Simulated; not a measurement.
# Os2Ga4, PBE: a self-consistent calculation at fixed positions

Program: an electronic-structure code (development build), plane waves with its own PAW datasets. The cell is strained, with displaced atoms. It was generated, and needn't be a real material.

## Input

Lengths are in Å, energies in eV and positions fractional. Keys for the starting density, mixing and convergence are left out.

```yaml
crystal:
  lattice:
    - [0.001345, 4.679228, 0.000349]
    - [0.000528, -2.339292, 4.314963]
    - [4.066893, 2.340783, 0.001305]
  atoms:
    - { symbol: Os, position: [0.905283, 0.946265, 0.096279] }
    - { symbol: Os, position: [0.197466, 0.471369, 0.494481] }
    - { symbol: Ga, position: [0.720258, 0.082635, 0.603462] }
    - { symbol: Ga, position: [0.389321, 0.979576, 0.312947] }
    - { symbol: Ga, position: [0.60886, 0.451115, 0.866452] }
    - { symbol: Ga, position: [0.819041, 0.494049, 0.125987] }
kpoints:
  mp_grid: { grid: [5, 4, 5], shift: [0.0, 0.0, 0.0] }
magnetization:
  spin_polarized: false
scf:
  occupations: { method: fermi_dirac, width: 0.0672 }
  lower_state_search: "off"
hamiltonian:
  pseudopotentials: { kind: paw }
  xc: pbe
basis:
  ecutwfc: 420
```

## Result

- Free energy: -37889.3442 eV per cell, -6314.8907 eV per atom (its zero depends on the PAW datasets)
- Energy extrapolated to zero smearing: -37889.3342 eV per cell
- Valence electrons: 84
- k-points at the start of the run: 51
- Spin: not polarised

Electrons near each atom are the smooth valence density's integral over a sphere (radii in Å: Os 1.40, Ga 1.40). The spheres may overlap, only waves up to 11 Å⁻¹ are summed, and the values aren't ionic charges.

| Atom | Electrons |
|---|---|
| Os 1 | 15.69 |
| Os 2 | 15.49 |
| Ga 3 | 13.84 |
| Ga 4 | 12.94 |
| Ga 5 | 13.57 |
| Ga 6 | 13.79 |

Long-wave Fourier components of the smooth valence density, as its integral over the cell times exp(-iG·r), in electrons:

| h k l | d, Å | Re | Im |
|---|---|---|---|
| 0 1 0 | 4.315 | -1.49 | -5.68 |
| 0 0 1 | 4.066 | -0.12 | -10.1 |
| 1 0 1 | 3.672 | -0.92 | 12.6 |
| 1 -1 1 | 3.671 | 11.5 | -19.2 |
| 1 -1 0 | 3.670 | -5.10 | -1.45 |
| 1 0 0 | 3.670 | -0.48 | 14.7 |
| 0 1 1 | 2.960 | 1.44 | -2.92 |
| 0 1 -1 | 2.958 | -13.2 | 13.3 |
| 1 1 1 | 2.347 | 0.01 | -0.19 |
| 1 -2 0 | 2.346 | -6.22 | 6.39 |
| 1 -2 1 | 2.346 | 9.68 | 9.30 |
| 1 1 0 | 2.346 | 2.13 | 2.97 |
| 2 -1 1 | 2.340 | 8.09 | -6.74 |
| 1 0 2 | 2.264 | 24.7 | -16.4 |

This state isn't known to be the ground state.
